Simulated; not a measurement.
# Tl3GaS3, r2SCAN with spin-orbit coupling: a self-consistent calculation at fixed positions

Program: an electronic-structure code (development build), plane waves with its own PAW datasets. The cell is a known structure type with other elements put in, at an estimated volume. It was generated, and needn't be a real material.

## Input

Lengths are in Å, energies in eV and positions fractional. Keys for the starting density, mixing and convergence are left out.

```yaml
crystal:
  lattice:
    - [6.033518, 0.0, 0.0]
    - [-1.649898, 5.803544, 0.0]
    - [-1.649898, -2.184329, 5.37679]
  atoms:
    - { symbol: Tl, position: [0.9957, 0.9957, 0.6088] }
    - { symbol: Tl, position: [0.6088, 0.9957, 0.9957] }
    - { symbol: Tl, position: [0.9957, 0.6088, 0.9957] }
    - { symbol: Ga, position: [0.4458, 0.4458, 0.4458] }
    - { symbol: S, position: [0.431, 0.431, 0.067] }
    - { symbol: S, position: [0.067, 0.431, 0.431] }
    - { symbol: S, position: [0.431, 0.067, 0.431] }
kpoints:
  mp_grid: { grid: [4, 4, 4], shift: [0.5, 0.5, 0.5] }
magnetization:
  noncollinear: true
  spin_orbit: true
scf:
  occupations: { method: fermi_dirac }
hamiltonian:
  pseudopotentials: { kind: paw_fr }
  xc: r2scan
basis:
  ecutwfc: 500
```

## Result

- Free energy: -40783.6867 eV per cell, -5826.2410 eV per atom (its zero depends on the PAW datasets)
- Energy extrapolated to zero smearing: -40783.6792 eV per cell
- Valence electrons: 70
- k-points at the start of the run: 10
- Spin: spinor wavefunctions, with every site's spin moment under 0.01 μB

Electrons near each atom are the smooth valence density's integral over a sphere (radii in Å: Tl 1.40, Ga 1.40, S 1.32). The spheres may overlap, only waves up to 11 Å⁻¹ are summed, and the values aren't ionic charges.

| Atom | Electrons |
|---|---|
| Tl 1 | 11.17 |
| Tl 2 | 11.17 |
| Tl 3 | 11.17 |
| Ga 4 | 12.20 |
| S 5 | 5.27 |
| S 6 | 5.27 |
| S 7 | 5.27 |

Long-wave Fourier components of the smooth valence density, as its integral over the cell times exp(-iG·r), in electrons:

| h k l | d, Å | Re | Im |
|---|---|---|---|
| 0 0 1 | 5.377 | -2.20 | -2.59 |
| 0 1 0 | 5.377 | -2.20 | -2.59 |
| 1 0 0 | 5.377 | -2.20 | -2.59 |
| 0 1 -1 | 4.814 | 4.43 | 0.00 |
| 1 0 -1 | 4.814 | 4.43 | 0.00 |
| 1 -1 0 | 4.814 | 4.43 | 0.00 |
| 1 -1 1 | 3.587 | -20.6 | 1.92 |
| 1 -1 -1 | 3.587 | -20.6 | -1.92 |
| 1 1 -1 | 3.587 | -20.6 | 1.92 |
| 1 0 1 | 3.241 | -1.31 | 17.8 |
| 0 1 1 | 3.241 | -1.31 | 17.8 |
| 1 1 0 | 3.241 | -1.31 | 17.8 |
| 1 0 -2 | 2.876 | -7.59 | 10.1 |
| 0 1 -2 | 2.876 | -7.59 | 10.1 |

This state isn't known to be the ground state.
